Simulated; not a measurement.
# As2CaZn2, r2SCAN: a self-consistent calculation at fixed positions

Program: an electronic-structure code (development build), plane waves with its own PAW datasets. The cell matches entry 7221219 of the Crystallography Open Database, at 1.005 times its volume per atom.

## Input

Lengths are in Å, energies in eV and positions fractional. Keys for the starting density, mixing and convergence are left out.

```yaml
crystal:
  lattice:
    - [4.16928563, 0.0, 0.0]
    - [-2.08464281, 3.61070954, 0.0]
    - [0.0, 0.0, 7.02227109]
  atoms:
    - { symbol: As, position: [0.3333, 0.6667, 0.2583] }
    - { symbol: As, position: [0.6667, 0.3333, 0.7417] }
    - { symbol: Ca, position: [0.0, 0.0, 0.0] }
    - { symbol: Zn, position: [0.3333, 0.6667, 0.6303] }
    - { symbol: Zn, position: [0.6667, 0.3333, 0.3697] }
kpoints:
  mp_grid: { grid: [5, 5, 3], shift: [0.0, 0.0, 0.5] }
magnetization:
  spin_polarized: false
scf:
  occupations: { method: fermi_dirac }
  lower_state_search: "off"
hamiltonian:
  pseudopotentials: { kind: paw }
  xc: r2scan
basis:
  ecutwfc: 500
```

## Result

- Free energy: -18206.1601 eV per cell, -3641.2320 eV per atom (its zero depends on the PAW datasets)
- Energy extrapolated to zero smearing: -18206.1597 eV per cell
- Valence electrons: 64
- k-points at the start of the run: 24
- Spin: not polarised

Electrons near each atom are the smooth valence density's integral over a sphere (radii in Å: As 1.40, Ca 1.40, Zn 1.40). The spheres may overlap, only waves up to 11 Å⁻¹ are summed, and the values aren't ionic charges.

| Atom | Electrons |
|---|---|
| As 1 | 14.33 |
| As 2 | 14.33 |
| Ca 3 | 8.40 |
| Zn 4 | 11.28 |
| Zn 5 | 11.28 |

Long-wave Fourier components of the smooth valence density, as its integral over the cell times exp(-iG·r), in electrons:

| h k l | d, Å | Re | Im |
|---|---|---|---|
| 0 0 1 | 7.022 | -7.91 | 0.00 |
| 0 1 0 | 3.611 | -14.1 | 0.00 |
| 1 0 0 | 3.611 | -14.1 | 0.00 |
| 1 -1 0 | 3.611 | -14.1 | 0.00 |
| 0 0 2 | 3.511 | -17.1 | 0.00 |
| 0 1 1 | 3.211 | 19.6 | 0.00 |
| 0 1 -1 | 3.211 | 5.11 | 0.00 |
| 1 0 1 | 3.211 | 5.11 | 0.00 |
| 1 0 -1 | 3.211 | 19.6 | 0.00 |
| 1 -1 1 | 3.211 | 19.6 | 0.00 |
| 1 -1 -1 | 3.211 | 5.12 | 0.00 |
| 0 1 2 | 2.517 | 25.6 | 0.00 |
| 0 1 -2 | 2.517 | 2.54 | 0.00 |
| 1 0 2 | 2.517 | 2.54 | 0.00 |

This state isn't known to be the ground state.
